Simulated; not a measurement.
# Ni2SnMn, r2SCAN +U: a self-consistent calculation at fixed positions

Program: an electronic-structure code (development build), plane waves with its own PAW datasets. The cell is strained, with displaced atoms. It was generated, and needn't be a real material.

## Input

Lengths are in Å, energies in eV and positions fractional. Keys for the starting density, mixing and convergence are left out.

```yaml
crystal:
  lattice:
    - [-0.057328, 3.014336, 3.057753]
    - [3.072533, -0.080929, 3.081354]
    - [3.043675, 3.009078, -0.05207]
  atoms:
    - { symbol: Ni, position: [0.244297, 0.251822, 0.260788] }
    - { symbol: Ni, position: [0.718953, 0.766293, 0.743535] }
    - { symbol: Sn, position: [0.541713, 0.458859, 0.512322] }
    - { symbol: Mn, position: [0.998859, 0.021542, 0.991659] }
kpoints:
  mp_grid: { grid: [5, 5, 5], shift: [0.0, 0.5, 0.0] }
magnetization:
  spin_polarized: false
scf:
  occupations: { method: fermi_dirac }
  lower_state_search: "off"
hamiltonian:
  pseudopotentials: { kind: paw }
  xc: r2scan
  hubbard:
    projectors: all-electron-ortho-atomic
    sites:
      - { species: Mn, l: d, u_eff: 6.85 }
      - { species: Ni, l: d, u_eff: 4.97 }
basis:
  ecutwfc: 500
```

## Result

- Free energy: -21623.7473 eV per cell, -5405.9368 eV per atom (its zero depends on the PAW datasets)
- Energy extrapolated to zero smearing: -21623.7146 eV per cell
- Valence electrons: 65
- k-points at the start of the run: 63
- Spin: not polarised

Electrons near each atom are the smooth valence density's integral over a sphere (radii in Å: Ni 1.38, Sn 1.40, Mn 1.40). The spheres may overlap, only waves up to 11 Å⁻¹ are summed, and the values aren't ionic charges.

| Atom | Electrons |
|---|---|
| Ni 1 | 17.80 |
| Ni 2 | 17.81 |
| Sn 3 | 12.45 |
| Mn 4 | 14.28 |

Eigenvalues of the Hubbard occupation matrices (for one spin):

- Ni 1 3d: 0.89 0.90 0.91 0.94 0.94
- Ni 2 3d: 0.89 0.90 0.91 0.94 0.94
- Mn 4 3d: 0.03 0.04 0.94 0.94 0.94

Long-wave Fourier components of the smooth valence density, as its integral over the cell times exp(-iG·r), in electrons:

| h k l | d, Å | Re | Im |
|---|---|---|---|
| 0 1 0 | 3.606 | 3.68 | -4.04 |
| 1 0 0 | 3.568 | 0.11 | 2.23 |
| 0 0 1 | 3.560 | 0.54 | 1.35 |
| 1 1 1 | 3.481 | 4.76 | 0.00 |
| 1 1 0 | 3.095 | -8.96 | -3.04 |
| 0 1 1 | 3.086 | -9.05 | 2.60 |
| 1 0 1 | 3.051 | -9.04 | -4.95 |
| 1 -1 0 | 2.201 | 35.6 | 2.15 |
| 0 1 -1 | 2.200 | 36.4 | -0.60 |
| 1 0 -1 | 2.196 | 36.6 | 1.48 |
| 1 2 1 | 2.175 | 36.3 | -0.97 |
| 2 1 1 | 2.146 | 35.2 | 1.06 |
| 1 1 2 | 2.139 | 35.8 | -0.39 |
| 1 1 -1 | 1.876 | 2.57 | -1.59 |

This state isn't known to be the ground state.
